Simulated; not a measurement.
# Hg2F4, r2SCAN: a self-consistent calculation at fixed positions

Program: an electronic-structure code (development build), plane waves with its own PAW datasets. The cell is a known structure type with other elements put in, then strained and with its atoms displaced. It was generated, and needn't be a real material.

## Input

Lengths are in Å, energies in eV and positions fractional. Keys for the starting density, mixing and convergence are left out.

```yaml
crystal:
  lattice:
    - [5.106869, -0.076933, 0.038472]
    - [-0.076933, 5.135067, -0.023344]
    - [0.025626, -0.015549, 3.453605]
  atoms:
    - { symbol: Hg, position: [0.979775, 0.977767, 0.984413] }
    - { symbol: Hg, position: [0.526263, 0.512331, 0.515166] }
    - { symbol: F, position: [0.320452, 0.31522, 0.004584] }
    - { symbol: F, position: [0.17391, 0.786018, 0.409462] }
    - { symbol: F, position: [0.661163, 0.686652, 0.00548] }
    - { symbol: F, position: [0.794266, 0.232724, 0.483094] }
kpoints:
  mp_grid: { grid: [4, 4, 5], shift: [0.0, 0.5, 0.0] }
magnetization:
  spin_polarized: false
scf:
  occupations: { method: fermi_dirac }
  lower_state_search: "off"
hamiltonian:
  pseudopotentials: { kind: paw }
  xc: r2scan
basis:
  ecutwfc: 500
```

## Result

- Free energy: -30891.0155 eV per cell, -5148.5026 eV per atom (its zero depends on the PAW datasets)
- Energy extrapolated to zero smearing: -30891.0143 eV per cell
- Valence electrons: 68
- k-points at the start of the run: 40
- Spin: not polarised

Electrons near each atom are the smooth valence density's integral over a sphere (radii in Å: Hg 1.40, F 0.96). The spheres may overlap, only waves up to 11 Å⁻¹ are summed, and the values aren't ionic charges.

| Atom | Electrons |
|---|---|
| Hg 1 | 18.45 |
| Hg 2 | 18.78 |
| F 3 | 6.71 |
| F 4 | 6.72 |
| F 5 | 6.81 |
| F 6 | 6.74 |

Long-wave Fourier components of the smooth valence density, as its integral over the cell times exp(-iG·r), in electrons:

| h k l | d, Å | Re | Im |
|---|---|---|---|
| 0 1 0 | 5.133 | -3.09 | 3.42 |
| 1 0 0 | 5.105 | -1.37 | 4.85 |
| 1 -1 0 | 3.675 | 30.3 | -2.28 |
| 1 1 0 | 3.567 | 31.4 | 0.47 |
| 0 0 1 | 3.453 | 0.91 | -1.50 |
| 1 0 1 | 2.880 | 12.8 | -3.16 |
| 0 1 -1 | 2.877 | 16.1 | 2.18 |
| 0 1 1 | 2.854 | 20.0 | 1.08 |
| 1 0 -1 | 2.841 | 17.2 | -0.60 |
| 0 2 0 | 2.567 | 4.96 | 2.48 |
| 2 0 0 | 2.552 | 8.31 | -2.81 |
| 1 -1 1 | 2.538 | 16.2 | 6.57 |
| 1 -1 -1 | 2.496 | 18.7 | -2.00 |
| 1 1 1 | 2.486 | -14.4 | 3.93 |

This state isn't known to be the ground state.
